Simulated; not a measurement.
# Ba2Si2O6Mg, r2SCAN: a self-consistent calculation at fixed positions

Program: an electronic-structure code (development build), plane waves with its own PAW datasets. The cell is a slab in vacuum. It was generated, and needn't be a real material.

## Input

Lengths are in Å, energies in eV and positions fractional. Keys for the starting density, mixing and convergence are left out.

```yaml
crystal:
  lattice:
    - [5.478961, 0.0, 0.0]
    - [0.02329, -6.469018, 0.0]
    - [0.0, 0.0, 20.16489166]
  atoms:
    - { symbol: Ba, position: [0.872412, 0.419042, 0.55633379] }
    - { symbol: Ba, position: [0.380149, 0.026594, 0.5784753] }
    - { symbol: Si, position: [0.344484, 0.184906, 0.42152471] }
    - { symbol: Si, position: [0.356193, 0.601874, 0.4985021] }
    - { symbol: O, position: [0.574976, 0.13023, 0.45624241] }
    - { symbol: O, position: [0.123627, 0.131956, 0.45436284] }
    - { symbol: O, position: [0.879447, 0.937252, 0.57168873] }
    - { symbol: O, position: [0.136051, 0.652981, 0.46865401] }
    - { symbol: O, position: [0.37997, 0.493815, 0.56234625] }
    - { symbol: O, position: [0.579012, 0.65175, 0.46687364] }
    - { symbol: Mg, position: [0.85481, 0.891563, 0.46070306] }
kpoints:
  mp_grid: { grid: [4, 3, 1], shift: [0.0, 0.0, 0.0] }
magnetization:
  spin_polarized: false
scf:
  occupations: { method: gaussian, width: 0.0136 }
  lower_state_search: "off"
hamiltonian:
  pseudopotentials: { kind: paw }
  xc: r2scan
efield:
  axis: 3
  dipole_correction: true
basis:
  ecutwfc: 500
```

## Result

- Free energy: -18550.7229 eV per cell, -1686.4294 eV per atom (its zero depends on the PAW datasets)
- Energy extrapolated to zero smearing: -18550.7229 eV per cell
- Valence electrons: 74
- k-points at the start of the run: 7
- Spin: not polarised

Electrons near each atom are the smooth valence density's integral over a sphere (radii in Å: Ba 1.40, Si 1.40, O 0.95, Mg 1.40). The spheres may overlap, only waves up to 11 Å⁻¹ are summed, and the values aren't ionic charges.

| Atom | Electrons |
|---|---|
| Ba 1 | 7.32 |
| Ba 2 | 7.33 |
| Si 3 | 6.90 |
| Si 4 | 9.55 |
| O 5 | 5.92 |
| O 6 | 5.98 |
| O 7 | 5.53 |
| O 8 | 6.02 |
| O 9 | 5.94 |
| O 10 | 5.99 |
| Mg 11 | 8.99 |

Long-wave Fourier components of the smooth valence density, as its integral over the cell times exp(-iG·r), in electrons:

| h k l | d, Å | Re | Im |
|---|---|---|---|
| 0 0 1 | 20.165 | -68.6 | 2.66 |
| 0 0 2 | 10.082 | 54.2 | -3.39 |
| 0 0 3 | 6.722 | -35.0 | 1.18 |
| 0 1 0 | 6.469 | 7.45 | 2.70 |
| 0 1 1 | 6.160 | -5.98 | -4.70 |
| 0 1 -1 | 6.160 | -6.69 | -1.76 |
| 1 0 0 | 5.479 | -0.18 | 0.03 |
| 0 1 2 | 5.445 | 2.41 | 7.82 |
| 0 1 -2 | 5.445 | 4.48 | 1.20 |
| 1 0 1 | 5.287 | -0.14 | -0.73 |
| 1 0 -1 | 5.287 | -0.15 | -0.07 |
| 0 0 4 | 5.041 | 15.7 | 3.80 |
| 1 0 2 | 4.814 | 0.68 | 1.95 |
| 1 0 -2 | 4.814 | 1.11 | 0.58 |

This state isn't known to be the ground state.
